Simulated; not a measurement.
# W4Tl8, LDA: a self-consistent calculation at fixed positions

Program: an electronic-structure code (development build), plane waves with its own PAW datasets. The cell is a known structure type with other elements put in, at an estimated volume. It was generated, and needn't be a real material.

## Input

Lengths are in Å, energies in eV and positions fractional. Keys for the starting density, mixing and convergence are left out.

```yaml
crystal:
  lattice:
    - [6.13798737, 0.0, 0.0]
    - [0.0, 3.41585576, 0.0]
    - [0.0, 0.0, 13.74744948]
  atoms:
    - { symbol: W, position: [0.5414, 0.0, 0.9851] }
    - { symbol: W, position: [0.4586, 0.5, 0.4851] }
    - { symbol: W, position: [0.9005, 0.5, 0.0] }
    - { symbol: W, position: [0.0995, 0.0, 0.5] }
    - { symbol: Tl, position: [0.2941, 0.5, 0.0965] }
    - { symbol: Tl, position: [0.7059, 0.0, 0.5965] }
    - { symbol: Tl, position: [0.3559, 0.0, 0.3449] }
    - { symbol: Tl, position: [0.6441, 0.5, 0.8449] }
    - { symbol: Tl, position: [0.8517, 0.5, 0.3893] }
    - { symbol: Tl, position: [0.1483, 0.0, 0.8893] }
    - { symbol: Tl, position: [0.8002, 0.0, 0.14] }
    - { symbol: Tl, position: [0.1998, 0.5, 0.64] }
kpoints:
  mp_grid: { grid: [3, 5, 2], shift: [0.0, 0.0, 0.5] }
magnetization:
  spin_polarized: false
scf:
  occupations: { method: fermi_dirac }
  lower_state_search: "off"
hamiltonian:
  pseudopotentials: { kind: paw }
  xc: lda
basis:
  ecutwfc: 420
```

## Result

- Free energy: -129677.3540 eV per cell, -10806.4462 eV per atom (its zero depends on the PAW datasets)
- Energy extrapolated to zero smearing: -129677.1835 eV per cell
- Valence electrons: 160
- k-points at the start of the run: 6
- Spin: not polarised

Electrons near each atom are the smooth valence density's integral over a sphere (radii in Å: W 1.40, Tl 1.40). The spheres may overlap, only waves up to 11 Å⁻¹ are summed, and the values aren't ionic charges.

| Atom | Electrons |
|---|---|
| W 1 | 12.65 |
| W 2 | 12.65 |
| W 3 | 12.65 |
| W 4 | 12.65 |
| Tl 5 | 11.46 |
| Tl 6 | 11.46 |
| Tl 7 | 11.52 |
| Tl 8 | 11.52 |
| Tl 9 | 11.47 |
| Tl 10 | 11.47 |
| Tl 11 | 11.52 |
| Tl 12 | 11.52 |

Long-wave Fourier components of the smooth valence density, as its integral over the cell times exp(-iG·r), in electrons:

| h k l | d, Å | Re | Im |
|---|---|---|---|
| 0 0 2 | 6.874 | 47.9 | 4.43 |
| 1 0 0 | 6.138 | -3.37 | 0.00 |
| 1 0 1 | 5.605 | 0.47 | 11.8 |
| 1 0 -1 | 5.605 | -0.47 | 11.8 |
| 1 0 2 | 4.578 | 0.59 | -4.45 |
| 1 0 -2 | 4.578 | 0.59 | 4.45 |
| 1 0 3 | 3.672 | -0.43 | -1.02 |
| 1 0 -3 | 3.672 | 0.43 | -1.02 |
| 0 0 4 | 3.437 | -20.0 | -3.62 |
| 0 1 1 | 3.315 | 0.27 | -4.33 |
| 0 1 -1 | 3.315 | 0.27 | 4.33 |
| 2 0 0 | 3.069 | -13.1 | 0.00 |
| 1 0 4 | 2.999 | -4.00 | 7.66 |
| 1 0 -4 | 2.999 | -4.00 | -7.66 |

This state isn't known to be the ground state.
